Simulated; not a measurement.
# H2Ge2Sr2Ga2, revPBE: a self-consistent calculation at fixed positions

Program: an electronic-structure code (development build), plane waves with its own PAW datasets. The cell is strained, with displaced atoms. It was generated, and needn't be a real material.

## Input

Lengths are in Å, energies in eV and positions fractional. Keys for the starting density, mixing and convergence are left out.

```yaml
crystal:
  lattice:
    - [2.194895, 3.651568, -4.90716]
    - [-2.14973, 3.616299, -0.00674]
    - [2.250145, 3.66508, 4.940451]
  atoms:
    - { symbol: H, position: [0.385695, 0.655845, 0.289079] }
    - { symbol: H, position: [0.876333, 0.673068, 0.790056] }
    - { symbol: Ge, position: [0.451719, 0.34661, 0.878435] }
    - { symbol: Ge, position: [0.9525, 0.338032, 0.376614] }
    - { symbol: Sr, position: [0.997064, 0.002087, 0.004377] }
    - { symbol: Sr, position: [0.502526, 0.001798, 0.496359] }
    - { symbol: Ga, position: [0.062543, 0.658387, 0.614892] }
    - { symbol: Ga, position: [0.541566, 0.671941, 0.108699] }
kpoints:
  mp_grid: { grid: [3, 5, 3], shift: [0.0, 0.0, 0.0] }
magnetization:
  spin_polarized: false
scf:
  occupations: { method: fermi_dirac, width: 0.021 }
  lower_state_search: "off"
hamiltonian:
  pseudopotentials: { kind: paw }
  xc: revpbe
basis:
  ecutwfc: 420
```

## Result

- Free energy: -23305.6077 eV per cell, -2913.2010 eV per atom (its zero depends on the PAW datasets)
- Energy extrapolated to zero smearing: -23305.6077 eV per cell
- Valence electrons: 76
- k-points at the start of the run: 23
- Spin: not polarised

Electrons near each atom are the smooth valence density's integral over a sphere (radii in Å: H 0.66, Ge 1.40, Sr 1.40, Ga 1.40). The spheres may overlap, only waves up to 11 Å⁻¹ are summed, and the values aren't ionic charges.

| Atom | Electrons |
|---|---|
| H 1 | 0.70 |
| H 2 | 0.68 |
| Ge 3 | 13.06 |
| Ge 4 | 13.02 |
| Sr 5 | 8.06 |
| Sr 6 | 8.05 |
| Ga 7 | 12.17 |
| Ga 8 | 12.24 |

Long-wave Fourier components of the smooth valence density, as its integral over the cell times exp(-iG·r), in electrons:

| h k l | d, Å | Re | Im |
|---|---|---|---|
| 0 0 1 | 6.028 | 0.40 | -0.15 |
| 1 0 0 | 5.965 | -0.48 | -1.19 |
| 1 0 -1 | 4.924 | -26.4 | 1.83 |
| 1 1 0 | 3.872 | 0.99 | 0.18 |
| 0 1 1 | 3.864 | -0.28 | -0.43 |
| 1 0 1 | 3.780 | -10.1 | -0.51 |
| 0 1 0 | 3.715 | -11.5 | 0.38 |
| 1 1 1 | 3.637 | -9.27 | -0.04 |
| 1 0 -2 | 3.023 | 0.22 | 0.30 |
| 0 0 2 | 3.014 | 11.5 | 2.16 |
| 2 0 -1 | 2.999 | -0.07 | 2.89 |
| 2 0 0 | 2.983 | 39.5 | 1.41 |
| 1 1 -1 | 2.977 | 40.2 | -0.20 |
| 1 -1 -1 | 2.954 | 12.6 | -1.86 |

This state isn't known to be the ground state.
